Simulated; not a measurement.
# Ca2Ir2F6, PBE +U: a self-consistent calculation at fixed positions

Program: an electronic-structure code (development build), plane waves with its own PAW datasets. The cell is a known structure type with other elements put in, at an estimated volume. It was generated, and needn't be a real material.

## Input

Lengths are in Å, energies in eV and positions fractional. Keys for the starting density, mixing and convergence are left out.

```yaml
crystal:
  lattice:
    - [3.26083842, 0.0, 0.0]
    - [1.63041871, -5.13683096, 0.0]
    - [0.0, 0.0, -7.58916905]
  atoms:
    - { symbol: Ca, position: [0.25019, 0.49962, 0.75] }
    - { symbol: Ca, position: [0.74981, 0.50038, 0.25] }
    - { symbol: Ir, position: [0.0, 0.0, 0.0] }
    - { symbol: Ir, position: [0.0, 0.0, 0.5] }
    - { symbol: F, position: [0.92541, 0.14918, 0.75] }
    - { symbol: F, position: [0.07459, 0.85082, 0.25] }
    - { symbol: F, position: [0.62692, 0.74616, 0.94936] }
    - { symbol: F, position: [0.37308, 0.25384, 0.44936] }
    - { symbol: F, position: [0.37308, 0.25384, 0.05064] }
    - { symbol: F, position: [0.62692, 0.74616, 0.55064] }
kpoints:
  mp_grid: { grid: [6, 4, 3], shift: [0.5, 0.5, 0.5] }
magnetization:
  spin_polarized: true
scf:
  occupations: { method: fermi_dirac }
hamiltonian:
  pseudopotentials: { kind: paw }
  xc: pbe
  hubbard:
    projectors: all-electron-ortho-atomic
    sites:
      - { species: Ir, l: d, u_eff: 3.01 }
      - { species: F, l: p, u_eff: 0.0 }
    v: [{ species: [Ir, F], l: [d, p], v: 1.09, r_cut: 2.455 }]
basis:
  ecutwfc: 420
```

## Result

- Free energy: -32349.0922 eV per cell, -3234.9092 eV per atom (its zero depends on the PAW datasets)
- Energy extrapolated to zero smearing: -32349.0670 eV per cell
- Valence electrons: 96
- k-points at the start of the run: 24
- Spin: collinear
- Total spin moment of the cell: about 3.6 μB

Electrons near each atom are the smooth valence density's integral over a sphere (radii in Å: Ca 1.40, Ir 1.40, F 0.96). The spheres may overlap, only waves up to 11 Å⁻¹ are summed, and the values aren't ionic charges. The spin moments are the program's own, from other spheres that don't overlap.

| Atom | Electrons | Spin moment, μB |
|---|---|---|
| Ca 1 | 8.42 | 0.04 |
| Ca 2 | 8.42 | 0.04 |
| Ir 3 | 16.23 | 1.05 |
| Ir 4 | 16.23 | 1.05 |
| F 5 | 6.79 | 0.04 |
| F 6 | 6.79 | 0.04 |
| F 7 | 6.75 | 0.09 |
| F 8 | 6.75 | 0.09 |
| F 9 | 6.75 | 0.09 |
| F 10 | 6.75 | 0.09 |

Long-wave Fourier components of the smooth valence density, as its integral over the cell times exp(-iG·r), in electrons:

| h k l | d, Å | Re | Im |
|---|---|---|---|
| 0 1 0 | 5.137 | 19.5 | 0.00 |
| 0 1 1 | 4.254 | 2.17 | 0.00 |
| 0 1 -1 | 4.254 | -2.17 | 0.00 |
| 0 0 2 | 3.795 | 18.3 | 0.00 |
| 1 0 0 | 3.108 | 15.2 | 0.00 |
| 1 1 0 | 3.108 | 15.2 | 0.00 |
| 0 1 2 | 3.052 | 24.7 | 0.00 |
| 0 1 -2 | 3.052 | 24.7 | 0.00 |
| 1 0 1 | 2.876 | 1.27 | 0.00 |
| 1 0 -1 | 2.876 | -1.27 | 0.00 |
| 1 1 1 | 2.876 | -1.27 | 0.00 |
| 1 1 -1 | 2.876 | 1.27 | 0.00 |
| 0 2 0 | 2.568 | 3.79 | 0.00 |
| 0 2 1 | 2.433 | 9.22 | 0.00 |

This state isn't known to be the ground state.
